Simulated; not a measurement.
# Sr2V2O6, r2SCAN: a self-consistent calculation at fixed positions

Program: an electronic-structure code (development build), plane waves with its own PAW datasets. The cell matches entry 1512119 of the Crystallography Open Database, at 0.973 times its volume per atom.

## Input

Lengths are in Å, energies in eV and positions fractional. Keys for the starting density, mixing and convergence are left out.

```yaml
crystal:
  lattice:
    - [3.80502427, 0.0, 0.0]
    - [0.0, 7.61004854, 0.0]
    - [0.0, 0.0, 3.80502427]
  atoms:
    - { symbol: Sr, position: [0.5, 0.25, 0.5], spin: 0.0 }
    - { symbol: Sr, position: [0.5, 0.75, 0.5], spin: 0.0 }
    - { symbol: V, position: [0.0, 0.0, 0.0], spin: 2.0 }
    - { symbol: V, position: [0.0, 0.5, 0.0], spin: -2.0 }
    - { symbol: O, position: [0.5, 0.0, 0.0], spin: 0.0 }
    - { symbol: O, position: [0.5, 0.5, 0.0], spin: 0.0 }
    - { symbol: O, position: [0.0, 0.25, 0.0], spin: 0.0 }
    - { symbol: O, position: [0.0, 0.75, 0.0], spin: 0.0 }
    - { symbol: O, position: [0.0, 0.0, 0.5], spin: 0.0 }
    - { symbol: O, position: [0.0, 0.5, 0.5], spin: 0.0 }
kpoints:
  mp_grid: { grid: [5, 3, 5], shift: [0.5, 0.5, 0.5] }
magnetization:
  spin_polarized: true
scf:
  occupations: { method: fermi_dirac, width: 0.0226 }
hamiltonian:
  pseudopotentials: { kind: paw }
  xc: r2scan
basis:
  ecutwfc: 500
```

## Result

- Free energy: -16370.6355 eV per cell, -1637.0636 eV per atom (its zero depends on the PAW datasets)
- Energy extrapolated to zero smearing: -16370.6344 eV per cell
- Valence electrons: 82
- k-points at the start of the run: 38 (the crystal's symmetry wasn't imposed)
- Spin: collinear
- Total spin moment of the cell: about 0.0 μB

Electrons near each atom are the smooth valence density's integral over a sphere (radii in Å: Sr 1.40, V 1.40, O 0.95). The spheres may overlap, only waves up to 11 Å⁻¹ are summed, and the values aren't ionic charges. The spin moments are the program's own, from other spheres that don't overlap.

| Atom | Electrons | Spin moment, μB |
|---|---|---|
| Sr 1 | 8.10 | 0.00 |
| Sr 2 | 8.10 | 0.00 |
| V 3 | 13.68 | 0.30 |
| V 4 | 13.68 | -0.30 |
| O 5 | 5.79 | -0.02 |
| O 6 | 5.79 | 0.02 |
| O 7 | 5.80 | 0.00 |
| O 8 | 5.80 | 0.00 |
| O 9 | 5.79 | -0.02 |
| O 10 | 5.79 | 0.02 |

Long-wave Fourier components of the smooth valence density, as its integral over the cell times exp(-iG·r), in electrons:

| h k l | d, Å | Re | Im |
|---|---|---|---|
| 0 0 1 | 3.805 | 17.2 | 0.00 |
| 0 2 0 | 3.805 | 17.2 | 0.00 |
| 1 0 0 | 3.805 | 17.3 | 0.00 |
| 0 2 1 | 2.691 | 14.7 | 0.00 |
| 0 2 -1 | 2.691 | 14.7 | 0.00 |
| 1 0 1 | 2.691 | 14.7 | 0.00 |
| 1 0 -1 | 2.691 | 14.7 | 0.00 |
| 1 2 0 | 2.691 | 14.7 | 0.00 |
| 1 -2 0 | 2.691 | 14.7 | 0.00 |
| 1 2 1 | 2.197 | -13.9 | 0.00 |
| 1 2 -1 | 2.197 | -13.9 | 0.00 |
| 1 -2 1 | 2.197 | -13.9 | 0.00 |
| 1 -2 -1 | 2.197 | -13.9 | 0.00 |
| 0 0 2 | 1.903 | 31.5 | 0.00 |

This state isn't known to be the ground state.
